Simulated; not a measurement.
# Hg10Pd4, PBEsol: a self-consistent calculation at fixed positions

Program: an electronic-structure code (development build), plane waves with its own PAW datasets. The cell matches entry 1523591 of the Crystallography Open Database, at 1.000 times its volume per atom.

## Input

Lengths are in Å, energies in eV and positions fractional. Keys for the starting density, mixing and convergence are left out.

```yaml
crystal:
  lattice:
    - [9.46394475, 0.0, 0.0]
    - [0.0, 9.46394475, 0.0]
    - [0.0, 0.0, 3.0313026]
  atoms:
    - { symbol: Hg, position: [0.04, 0.22, 0.0] }
    - { symbol: Hg, position: [0.78, 0.04, 0.0] }
    - { symbol: Hg, position: [0.96, 0.78, 0.0] }
    - { symbol: Hg, position: [0.22, 0.96, 0.0] }
    - { symbol: Hg, position: [0.54, 0.28, 0.0] }
    - { symbol: Hg, position: [0.28, 0.46, 0.0] }
    - { symbol: Hg, position: [0.46, 0.72, 0.0] }
    - { symbol: Hg, position: [0.72, 0.54, 0.0] }
    - { symbol: Pd, position: [0.21, 0.71, 0.5] }
    - { symbol: Pd, position: [0.29, 0.21, 0.5] }
    - { symbol: Pd, position: [0.79, 0.29, 0.5] }
    - { symbol: Pd, position: [0.71, 0.79, 0.5] }
    - { symbol: Hg, position: [0.0, 0.5, 0.0] }
    - { symbol: Hg, position: [0.5, 0.0, 0.0] }
kpoints:
  mp_grid: { grid: [2, 2, 6], shift: [0.5, 0.5, 0.0] }
magnetization:
  spin_polarized: false
scf:
  occupations: { method: fermi_dirac }
  lower_state_search: "off"
hamiltonian:
  pseudopotentials: { kind: paw }
  xc: pbesol
basis:
  ecutwfc: 420
```

## Result

- Free energy: -164307.7784 eV per cell, -11736.2699 eV per atom (its zero depends on the PAW datasets)
- Energy extrapolated to zero smearing: -164307.6914 eV per cell
- Valence electrons: 272
- k-points at the start of the run: 4
- Spin: not polarised

Electrons near each atom are the smooth valence density's integral over a sphere (radii in Å: Hg 1.40, Pd 1.40). The spheres may overlap, only waves up to 11 Å⁻¹ are summed, and the values aren't ionic charges.

| Atom | Electrons |
|---|---|
| Hg 1 | 18.68 |
| Hg 2 | 18.68 |
| Hg 3 | 18.68 |
| Hg 4 | 18.68 |
| Hg 5 | 18.68 |
| Hg 6 | 18.68 |
| Hg 7 | 18.68 |
| Hg 8 | 18.68 |
| Pd 9 | 17.25 |
| Pd 10 | 17.25 |
| Pd 11 | 17.25 |
| Pd 12 | 17.25 |
| Hg 13 | 18.77 |
| Hg 14 | 18.77 |

Long-wave Fourier components of the smooth valence density, as its integral over the cell times exp(-iG·r), in electrons:

| h k l | d, Å | Re | Im |
|---|---|---|---|
| 1 1 0 | 6.692 | -13.9 | 0.00 |
| 1 -1 0 | 6.692 | -13.9 | 0.00 |
| 0 2 0 | 4.732 | -23.4 | 0.00 |
| 2 0 0 | 4.732 | -23.4 | 0.00 |
| 1 2 0 | 4.232 | -3.03 | 0.00 |
| 1 -2 0 | 4.232 | 3.03 | 0.00 |
| 2 1 0 | 4.232 | 3.03 | 0.00 |
| 2 -1 0 | 4.232 | -3.03 | 0.00 |
| 2 2 0 | 3.346 | -22.5 | 0.00 |
| 2 -2 0 | 3.346 | -22.5 | 0.00 |
| 0 0 1 | 3.031 | 78.7 | 0.00 |
| 1 3 0 | 2.993 | -36.0 | 0.00 |
| 1 -3 0 | 2.993 | -36.0 | 0.00 |
| 3 1 0 | 2.993 | -36.0 | 0.00 |

This state isn't known to be the ground state.
